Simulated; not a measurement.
# O6F2K6C2, r2SCAN: a self-consistent calculation at fixed positions

Program: an electronic-structure code (development build), plane waves with its own PAW datasets. The cell is strained, with displaced atoms. It was generated, and needn't be a real material.

## Input

Lengths are in Å, energies in eV and positions fractional. Keys for the starting density, mixing and convergence are left out.

```yaml
crystal:
  lattice:
    - [3.760256, 2.199532, 5.498672]
    - [-3.840349, 2.227727, 5.54199]
    - [-0.015629, -4.398193, 5.508939]
  atoms:
    - { symbol: O, position: [0.926879, 0.7496, 0.57121] }
    - { symbol: O, position: [0.582692, 0.910122, 0.758776] }
    - { symbol: O, position: [0.75521, 0.591952, 0.91095] }
    - { symbol: O, position: [0.082965, 0.259185, 0.406422] }
    - { symbol: O, position: [0.437694, 0.07362, 0.239999] }
    - { symbol: O, position: [0.233439, 0.420279, 0.083192] }
    - { symbol: F, position: [0.023874, 0.99391, 0.992226] }
    - { symbol: F, position: [0.492803, 0.517266, 0.505163] }
    - { symbol: K, position: [0.331956, 0.747118, 0.170657] }
    - { symbol: K, position: [0.192524, 0.319367, 0.742113] }
    - { symbol: K, position: [0.749541, 0.182676, 0.314965] }
    - { symbol: K, position: [0.692755, 0.247009, 0.820501] }
    - { symbol: K, position: [0.801857, 0.701588, 0.243925] }
    - { symbol: K, position: [0.252396, 0.823891, 0.69403] }
    - { symbol: C, position: [0.750205, 0.751789, 0.738982] }
    - { symbol: C, position: [0.253591, 0.254489, 0.254111] }
kpoints:
  mp_grid: { grid: [3, 3, 3], shift: [0.0, 0.0, 0.0] }
magnetization:
  spin_polarized: false
scf:
  occupations: { method: tetrahedron }
  lower_state_search: "off"
hamiltonian:
  pseudopotentials: { kind: paw }
  xc: r2scan
basis:
  ecutwfc: 500
```

## Result

- Free energy: -14801.3896 eV per cell, -925.0868 eV per atom (its zero depends on the PAW datasets)
- Valence electrons: 112
- k-points at the start of the run: 14
- Spin: not polarised

Electrons near each atom are the smooth valence density's integral over a sphere (radii in Å: O 0.95, F 0.96, K 1.40, C 1.06). The spheres may overlap, only waves up to 11 Å⁻¹ are summed, and the values aren't ionic charges.

| Atom | Electrons |
|---|---|
| O 1 | 5.93 |
| O 2 | 6.04 |
| O 3 | 6.00 |
| O 4 | 6.04 |
| O 5 | 5.82 |
| O 6 | 5.95 |
| F 7 | 6.73 |
| F 8 | 6.72 |
| K 9 | 7.86 |
| K 10 | 7.84 |
| K 11 | 7.83 |
| K 12 | 7.83 |
| K 13 | 7.84 |
| K 14 | 7.86 |
| C 15 | 6.13 |
| C 16 | 5.82 |

Long-wave Fourier components of the smooth valence density, as the integral over the cell of the density times exp(-iG·r), in electrons:

| h k l | d, Å | Re | Im |
|---|---|---|---|
| 0 1 0 | 6.164 | 0.79 | 2.20 |
| 0 0 1 | 6.133 | 1.44 | 0.36 |
| 1 0 0 | 6.088 | -0.94 | -0.41 |
| 1 1 1 | 5.516 | 0.92 | 0.13 |
| 1 1 0 | 5.174 | -4.59 | -0.90 |
| 0 1 1 | 5.165 | -2.47 | 0.27 |
| 1 0 1 | 5.135 | -2.21 | 0.05 |
| 0 1 -1 | 3.825 | 9.34 | 0.67 |
| 1 0 -1 | 3.801 | 6.15 | -1.27 |
| 1 -1 0 | 3.800 | 7.59 | 2.45 |
| 1 2 1 | 3.526 | 28.2 | -0.24 |
| 1 1 2 | 3.502 | 26.6 | 1.09 |
| 2 1 1 | 3.488 | 25.6 | -1.29 |
| 1 1 -1 | 3.244 | -0.80 | -2.41 |

This state isn't known to be the ground state.
